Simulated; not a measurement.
# O4I2La4, PBE: a self-consistent calculation at fixed positions

Program: an electronic-structure code (development build), plane waves with its own PAW datasets. The cell is a known structure type with other elements put in, then strained and with its atoms displaced. It was generated, and needn't be a real material.

## Input

Lengths are in Å, energies in eV and positions fractional. Keys for the starting density, mixing and convergence are left out.

```yaml
crystal:
  lattice:
    - [4.266375, -0.028485, -0.053275]
    - [-2.157857, 3.697034, -0.047368]
    - [-0.214536, -0.344119, 17.164597]
  atoms:
    - { symbol: O, position: [0.600669, 0.277899, 0.996316] }
    - { symbol: O, position: [0.356525, 0.67662, 0.511892] }
    - { symbol: O, position: [0.710055, 0.361169, 0.490983] }
    - { symbol: O, position: [0.300087, 0.607749, 0.991435] }
    - { symbol: I, position: [0.329424, 0.645005, 0.240554] }
    - { symbol: I, position: [0.710218, 0.362535, 0.744075] }
    - { symbol: La, position: [0.072324, 0.05103, 0.118463] }
    - { symbol: La, position: [0.991452, 0.015496, 0.623125] }
    - { symbol: La, position: [0.971934, 0.001701, 0.388803] }
    - { symbol: La, position: [0.013178, 0.003726, 0.88093] }
kpoints:
  mp_grid: { grid: [5, 5, 1], shift: [0.5, 0.5, 0.5] }
magnetization:
  spin_polarized: false
scf:
  occupations: { method: fermi_dirac }
  lower_state_search: "off"
hamiltonian:
  pseudopotentials: { kind: paw }
  xc: pbe
basis:
  ecutwfc: 420
```

## Result

- Free energy: -42295.4608 eV per cell, -4229.5461 eV per atom (its zero depends on the PAW datasets)
- Energy extrapolated to zero smearing: -42295.2803 eV per cell
- Valence electrons: 102
- k-points at the start of the run: 13
- Spin: not polarised

Electrons near each atom are the smooth valence density's integral over a sphere (radii in Å: O 0.95, I 1.40, La 1.40). The spheres may overlap, only waves up to 11 Å⁻¹ are summed, and the values aren't ionic charges.

| Atom | Electrons |
|---|---|
| O 1 | 5.31 |
| O 2 | 5.32 |
| O 3 | 5.32 |
| O 4 | 5.31 |
| I 5 | 15.17 |
| I 6 | 15.18 |
| La 7 | 8.13 |
| La 8 | 8.12 |
| La 9 | 8.06 |
| La 10 | 8.08 |

Long-wave Fourier components of the smooth valence density, as its integral over the cell times exp(-iG·r), in electrons:

| h k l | d, Å | Re | Im |
|---|---|---|---|
| 0 0 1 | 17.150 | 0.25 | 1.20 |
| 0 0 2 | 8.575 | -4.51 | -2.53 |
| 0 0 3 | 5.717 | -1.30 | 0.36 |
| 0 0 4 | 4.287 | 21.4 | 8.09 |
| 1 -1 0 | 3.713 | 0.70 | 2.63 |
| 0 1 0 | 3.680 | -4.08 | -3.22 |
| 1 0 0 | 3.668 | 2.16 | -1.37 |
| 1 -1 -1 | 3.630 | -18.2 | 0.46 |
| 0 1 -1 | 3.629 | -16.4 | -2.37 |
| 1 -1 1 | 3.628 | 20.3 | -3.19 |
| 1 0 -1 | 3.618 | 19.8 | -9.77 |
| 0 1 1 | 3.569 | 16.8 | -2.60 |
| 1 0 1 | 3.556 | -23.1 | -3.52 |
| 0 1 -2 | 3.433 | 6.30 | -2.67 |

This state isn't known to be the ground state.
